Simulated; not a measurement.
# B2TmRu2, PBE: a self-consistent calculation at fixed positions

Program: an electronic-structure code (development build), plane waves with its own PAW datasets. The cell is a known structure type with other elements put in, then strained and with its atoms displaced. It was generated, and needn't be a real material.

## Input

Lengths are in Å, energies in eV and positions fractional. Keys for the starting density, mixing and convergence are left out.

```yaml
crystal:
  lattice:
    - [0.006965, 3.61217, -0.045088]
    - [3.632988, 0.006965, -0.016555]
    - [1.841368, 1.867826, -4.772676]
  atoms:
    - { symbol: B, position: [0.383884, 0.402854, 0.243746] }
    - { symbol: B, position: [0.639313, 0.657108, 0.750696] }
    - { symbol: Tm, position: [0.009913, 0.012286, 0.009194] }
    - { symbol: Ru, position: [0.751321, 0.214259, 0.514257] }
    - { symbol: Ru, position: [0.228621, 0.747786, 0.516825] }
kpoints:
  mp_grid: { grid: [5, 5, 4], shift: [0.5, 0.5, 0.5] }
magnetization:
  spin_polarized: false
scf:
  occupations: { method: fermi_dirac }
  lower_state_search: "off"
hamiltonian:
  pseudopotentials: { kind: paw }
  xc: pbe
basis:
  ecutwfc: 420
```

## Result

- Free energy: -24981.3901 eV per cell, -4996.2780 eV per atom (its zero depends on the PAW datasets)
- Energy extrapolated to zero smearing: -24981.1913 eV per cell
- Valence electrons: 61
- k-points at the start of the run: 50
- Spin: not polarised

Electrons near each atom are the smooth valence density's integral over a sphere (radii in Å: B 1.15, Tm 1.40, Ru 1.40). The spheres may overlap, only waves up to 11 Å⁻¹ are summed, and the values aren't ionic charges.

| Atom | Electrons |
|---|---|
| B 1 | 2.93 |
| B 2 | 3.29 |
| Tm 3 | 21.05 |
| Ru 4 | 15.88 |
| Ru 5 | 15.85 |

Long-wave Fourier components of the smooth valence density, as its integral over the cell times exp(-iG·r), in electrons:

| h k l | d, Å | Re | Im |
|---|---|---|---|
| 0 0 1 | 4.741 | -6.37 | 1.42 |
| 1 0 1 | 3.403 | 13.0 | -1.85 |
| 0 1 1 | 3.403 | 11.9 | -1.92 |
| 0 1 0 | 3.382 | 16.8 | -0.59 |
| 1 0 0 | 3.347 | 16.0 | -0.78 |
| 1 1 1 | 2.566 | -0.36 | -4.76 |
| 1 -1 0 | 2.557 | 0.19 | 1.39 |
| 1 0 2 | 2.408 | 15.5 | -2.58 |
| 0 1 2 | 2.395 | 16.3 | -2.93 |
| 0 1 -1 | 2.374 | 13.2 | -0.83 |
| 0 0 2 | 2.370 | 26.1 | -4.52 |
| 1 0 -1 | 2.350 | 13.4 | -0.35 |
| 1 1 2 | 2.280 | 26.8 | -3.44 |
| 1 -1 1 | 2.261 | 26.5 | -2.65 |

This state isn't known to be the ground state.
